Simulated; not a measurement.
# Ti6O10, a composed functional: a self-consistent calculation at fixed positions

Program: an electronic-structure code (development build), plane waves with its own PAW datasets. The cell is a known structure type with other elements put in, then strained and with its atoms displaced. It was generated, and needn't be a real material.

## Input

Lengths are in Å, energies in eV and positions fractional. Keys for the starting density, mixing and convergence are left out.

```yaml
crystal:
  lattice:
    - [-0.021609, 5.238932, -0.037874]
    - [5.202757, -2.641066, 0.102724]
    - [2.578186, 0.038291, -6.744808]
  atoms:
    - { symbol: Ti, position: [0.616983, 0.281295, 0.772634] }
    - { symbol: Ti, position: [0.380577, 0.746809, 0.730497] }
    - { symbol: Ti, position: [0.358682, 0.714296, 0.230944] }
    - { symbol: Ti, position: [0.625492, 0.286385, 0.270894] }
    - { symbol: Ti, position: [0.968061, 0.983222, 0.011104] }
    - { symbol: Ti, position: [0.978053, 0.976359, 0.49993] }
    - { symbol: O, position: [0.04369, 0.368041, 0.33855] }
    - { symbol: O, position: [0.631259, 0.612896, 0.159139] }
    - { symbol: O, position: [0.971516, 0.61143, 0.667442] }
    - { symbol: O, position: [0.368815, 0.404602, 0.820204] }
    - { symbol: O, position: [0.269866, 0.830241, 0.94829] }
    - { symbol: O, position: [0.418615, 0.172477, 0.55017] }
    - { symbol: O, position: [0.72974, 0.159338, 0.052771] }
    - { symbol: O, position: [0.56074, 0.848437, 0.427919] }
    - { symbol: O, position: [0.809681, 0.993602, 0.759831] }
    - { symbol: O, position: [0.202478, 0.971806, 0.252874] }
kpoints:
  mp_grid: { grid: [4, 4, 3], shift: [0.5, 0.5, 0.5] }
magnetization:
  spin_polarized: false
scf:
  occupations: { method: methfessel_paxton, width: 0.042 }
  lower_state_search: "off"
hamiltonian:
  pseudopotentials: { kind: paw }
  xc: { exchange: rpbe, correlation: pbe }
basis:
  ecutwfc: 420
```

## Result

- Free energy: -20736.3776 eV per cell, -1296.0236 eV per atom (its zero depends on the PAW datasets)
- Energy extrapolated to zero smearing: -20736.3776 eV per cell
- Valence electrons: 132
- k-points at the start of the run: 24
- Spin: not polarised

Electrons near each atom are the smooth valence density's integral over a sphere (radii in Å: Ti 1.40, O 0.95). The spheres may overlap, only waves up to 11 Å⁻¹ are summed, and the values aren't ionic charges.

| Atom | Electrons |
|---|---|
| Ti 1 | 11.65 |
| Ti 2 | 11.54 |
| Ti 3 | 11.88 |
| Ti 4 | 11.43 |
| Ti 5 | 11.18 |
| Ti 6 | 11.09 |
| O 7 | 5.74 |
| O 8 | 5.84 |
| O 9 | 5.74 |
| O 10 | 5.77 |
| O 11 | 5.72 |
| O 12 | 5.71 |
| O 13 | 5.71 |
| O 14 | 5.74 |
| O 15 | 5.71 |
| O 16 | 5.71 |

Long-wave Fourier components of the smooth valence density, as its integral over the cell times exp(-iG·r), in electrons:

| h k l | d, Å | Re | Im |
|---|---|---|---|
| 0 0 1 | 6.785 | 0.21 | -1.02 |
| 0 1 0 | 4.879 | 18.2 | 3.55 |
| 0 1 1 | 4.819 | 0.27 | 0.97 |
| 1 -1 0 | 4.640 | -6.55 | 0.20 |
| 1 0 0 | 4.591 | -12.0 | 1.10 |
| 1 0 1 | 4.151 | -1.75 | 1.57 |
| 1 -1 -1 | 4.130 | -1.80 | 1.11 |
| 1 -1 1 | 3.588 | 1.42 | 2.01 |
| 1 0 -1 | 3.529 | -0.62 | 2.80 |
| 0 1 -1 | 3.442 | -0.33 | 1.40 |
| 0 0 2 | 3.393 | -19.5 | 0.56 |
| 0 1 2 | 3.379 | 33.7 | 0.65 |
| 1 0 2 | 2.987 | 27.8 | 1.56 |
| 1 -1 -2 | 2.958 | 24.4 | 2.44 |

This state isn't known to be the ground state.
